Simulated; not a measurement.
# GdS2Rb, r2SCAN: a self-consistent calculation at fixed positions

Program: an electronic-structure code (development build), plane waves with its own PAW datasets. The cell is disordered. It was generated, and needn't be a real material.

## Input

Lengths are in Å, energies in eV and positions fractional. Keys for the starting density, mixing and convergence are left out.

```yaml
crystal:
  lattice:
    - [5.038984, -0.478525, -0.866954]
    - [-0.175122, 4.481119, 0.65939]
    - [-0.007668, -0.295056, 5.584085]
  atoms:
    - { symbol: Gd, position: [0.143006, 0.274108, 0.98042] }
    - { symbol: S, position: [0.672643, 0.235425, 0.23495] }
    - { symbol: S, position: [0.577032, 0.737701, 0.816729] }
    - { symbol: Rb, position: [0.023699, 0.772087, 0.480833] }
kpoints:
  mp_grid: { grid: [4, 4, 3], shift: [0.0, 0.0, 0.5] }
magnetization:
  spin_polarized: false
scf:
  occupations: { method: fermi_dirac }
  lower_state_search: standard
hamiltonian:
  pseudopotentials: { kind: paw }
  xc: r2scan
basis:
  ecutwfc: 500
```

## Result

- Free energy: -14431.0641 eV per cell, -3607.7660 eV per atom (its zero depends on the PAW datasets)
- Energy extrapolated to zero smearing: -14430.9737 eV per cell
- Valence electrons: 39
- k-points at the start of the run: 26
- Spin: not polarised

Electrons near each atom are the smooth valence density's integral over a sphere (radii in Å: Gd 1.40, S 1.32, Rb 1.40). The spheres may overlap, only waves up to 11 Å⁻¹ are summed, and the values aren't ionic charges.

| Atom | Electrons |
|---|---|
| Gd 1 | 15.72 |
| S 2 | 5.22 |
| S 3 | 5.13 |
| Rb 4 | 7.52 |

Long-wave Fourier components of the smooth valence density, as its integral over the cell times exp(-iG·r), in electrons:

| h k l | d, Å | Re | Im |
|---|---|---|---|
| 0 0 1 | 5.502 | 10.2 | 0.58 |
| 1 0 0 | 5.014 | 8.72 | -5.59 |
| 0 1 0 | 4.468 | -1.16 | -7.39 |
| 1 0 -1 | 4.025 | -2.14 | -6.98 |
| 1 -1 0 | 3.599 | 6.71 | 5.36 |
| 0 1 1 | 3.592 | -7.16 | -16.7 |
| 1 0 1 | 3.452 | 3.80 | -8.39 |
| 0 1 -1 | 3.356 | 1.73 | -14.2 |
| 1 -1 -1 | 3.270 | 13.1 | 8.61 |
| 1 1 0 | 3.123 | -6.85 | -2.27 |
| 1 -1 1 | 2.806 | 3.14 | 16.0 |
| 1 1 -1 | 2.772 | -13.8 | -5.37 |
| 0 0 2 | 2.751 | 9.57 | 4.53 |
| 1 1 1 | 2.663 | -5.78 | -12.2 |

This state isn't known to be the ground state.
